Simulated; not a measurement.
# Sn2Ca6H4, PBE: a self-consistent calculation at fixed positions

Program: an electronic-structure code (development build), plane waves with its own PAW datasets. The cell is strained, with displaced atoms. It was generated, and needn't be a real material.

## Input

Lengths are in Å, energies in eV and positions fractional. Keys for the starting density, mixing and convergence are left out.

```yaml
crystal:
  lattice:
    - [4.387395, 5.704178, 0.025264]
    - [4.424775, -5.733324, -0.029691]
    - [0.002607, -0.025228, -5.218811]
  atoms:
    - { symbol: Sn, position: [0.696648, 0.307354, 0.749867] }
    - { symbol: Sn, position: [0.300644, 0.684651, 0.255158] }
    - { symbol: Ca, position: [0.127988, 0.90049, 0.755454] }
    - { symbol: Ca, position: [0.874117, 0.110392, 0.247087] }
    - { symbol: Ca, position: [0.581083, 0.816269, 0.761412] }
    - { symbol: Ca, position: [0.387772, 0.182368, 0.25296] }
    - { symbol: Ca, position: [0.818846, 0.594065, 0.243682] }
    - { symbol: Ca, position: [0.171208, 0.418958, 0.749649] }
    - { symbol: H, position: [0.154399, 0.157118, 0.012486] }
    - { symbol: H, position: [0.866687, 0.847171, 0.489281] }
    - { symbol: H, position: [0.838438, 0.844639, 0.976037] }
    - { symbol: H, position: [0.162156, 0.167785, 0.46868] }
kpoints:
  mp_grid: { grid: [3, 3, 4], shift: [0.0, 0.5, 0.0] }
magnetization:
  spin_polarized: false
scf:
  occupations: { method: fermi_dirac }
  lower_state_search: "off"
hamiltonian:
  pseudopotentials: { kind: paw }
  xc: pbe
basis:
  ecutwfc: 420
```

## Result

- Free energy: -23020.3053 eV per cell, -1918.3588 eV per atom (its zero depends on the PAW datasets)
- Energy extrapolated to zero smearing: -23020.2939 eV per cell
- Valence electrons: 92
- k-points at the start of the run: 19
- Spin: not polarised

Electrons near each atom are the smooth valence density's integral over a sphere (radii in Å: Sn 1.40, Ca 1.40, H 0.66). The spheres may overlap, only waves up to 11 Å⁻¹ are summed, and the values aren't ionic charges.

| Atom | Electrons |
|---|---|
| Sn 1 | 12.28 |
| Sn 2 | 12.30 |
| Ca 3 | 8.44 |
| Ca 4 | 8.44 |
| Ca 5 | 8.43 |
| Ca 6 | 8.51 |
| Ca 7 | 8.43 |
| Ca 8 | 8.43 |
| H 9 | 0.69 |
| H 10 | 0.67 |
| H 11 | 0.68 |
| H 12 | 0.70 |

Long-wave Fourier components of the smooth valence density, as its integral over the cell times exp(-iG·r), in electrons:

| h k l | d, Å | Re | Im |
|---|---|---|---|
| 0 1 0 | 7.003 | -1.32 | -0.14 |
| 1 0 0 | 6.958 | -0.15 | -1.37 |
| 1 -1 0 | 5.718 | -7.96 | 0.69 |
| 0 0 1 | 5.219 | 0.74 | -0.21 |
| 1 1 0 | 4.406 | 9.77 | -0.92 |
| 0 1 1 | 4.198 | 5.41 | 0.84 |
| 1 0 -1 | 4.185 | 5.49 | 1.66 |
| 0 1 -1 | 4.171 | -4.58 | 0.20 |
| 1 0 1 | 4.165 | -5.39 | 0.22 |
| 1 -1 -1 | 3.873 | 0.50 | 2.37 |
| 1 -1 1 | 3.836 | 0.17 | -2.08 |
| 1 -2 0 | 3.507 | 16.6 | -0.81 |
| 0 2 0 | 3.501 | -14.3 | -1.36 |
| 2 -1 0 | 3.491 | 13.0 | -0.89 |

This state isn't known to be the ground state.
